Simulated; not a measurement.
# Cl6Bi3Cs2, RPBE: a self-consistent calculation at fixed positions

Program: an electronic-structure code (development build), plane waves with its own PAW datasets. The cell is a crystal's, with a point defect. It was generated, and needn't be a real material.

## Input

Lengths are in Å, energies in eV and positions fractional. Keys for the starting density, mixing and convergence are left out.

```yaml
crystal:
  lattice:
    - [5.110569, 6.520484, -0.015678]
    - [5.158403, -6.558695, 0.080152]
    - [-0.038114, 0.045253, -6.155102]
  atoms:
    - { symbol: Cl, position: [0.602353, 0.816464, 0.728181] }
    - { symbol: Cl, position: [0.380362, 0.178788, 0.241814] }
    - { symbol: Cl, position: [0.823341, 0.615068, 0.26572] }
    - { symbol: Cl, position: [0.179441, 0.384071, 0.739778] }
    - { symbol: Bi, position: [0.827763, 0.832711, 0.009529] }
    - { symbol: Bi, position: [0.163754, 0.146317, 0.520852] }
    - { symbol: Bi, position: [0.863157, 0.829091, 0.505696] }
    - { symbol: Cs, position: [0.677738, 0.32584, 0.740334] }
    - { symbol: Cs, position: [0.31305, 0.684662, 0.22953] }
    - { symbol: Cl, position: [0.106955, 0.875297, 0.71647] }
    - { symbol: Cl, position: [0.878401, 0.129187, 0.262597] }
kpoints:
  mp_grid: { grid: [3, 3, 3], shift: [0.5, 0.5, 0.0] }
magnetization:
  spin_polarized: false
scf:
  occupations: { method: cold, width: 0.0327 }
  lower_state_search: "off"
hamiltonian:
  pseudopotentials: { kind: paw }
  xc: rpbe
total_charge: -1
basis:
  ecutwfc: 420
```

## Result

- Free energy: -55092.1418 eV per cell, -5008.3765 eV per atom (its zero depends on the PAW datasets)
- Energy extrapolated to zero smearing: -55092.1420 eV per cell
- Valence electrons: 106
- k-points at the start of the run: 14
- Spin: not polarised

Electrons near each atom are the smooth valence density's integral over a sphere (radii in Å: Cl 1.28, Bi 1.40, Cs 1.40). The spheres may overlap, only waves up to 11 Å⁻¹ are summed, and the values aren't ionic charges.

| Atom | Electrons |
|---|---|
| Cl 1 | 6.36 |
| Cl 2 | 6.29 |
| Cl 3 | 6.53 |
| Cl 4 | 6.33 |
| Bi 5 | 13.01 |
| Bi 6 | 12.99 |
| Bi 7 | 13.18 |
| Cs 8 | 6.70 |
| Cs 9 | 6.70 |
| Cl 10 | 6.45 |
| Cl 11 | 6.28 |

Long-wave Fourier components of the smooth valence density, as its integral over the cell times exp(-iG·r), in electrons:

| h k l | d, Å | Re | Im |
|---|---|---|---|
| 0 1 0 | 8.105 | 19.9 | 12.9 |
| 1 0 0 | 8.048 | 21.4 | 10.4 |
| 1 -1 0 | 6.539 | 36.4 | -4.04 |
| 0 0 1 | 6.154 | -15.1 | 1.12 |
| 1 1 0 | 5.134 | -12.3 | 9.65 |
| 0 1 -1 | 4.946 | -8.50 | 8.33 |
| 1 0 -1 | 4.890 | -10.6 | 9.56 |
| 1 0 1 | 4.887 | -7.75 | 9.90 |
| 0 1 1 | 4.857 | -6.32 | 8.35 |
| 1 -1 1 | 4.515 | -12.6 | 6.45 |
| 1 -1 -1 | 4.449 | -9.54 | 2.52 |
| 0 2 0 | 4.052 | -24.9 | 7.86 |
| 2 0 0 | 4.024 | -21.0 | 9.80 |
| 1 -2 0 | 4.023 | 19.2 | -10.5 |

This state isn't known to be the ground state.
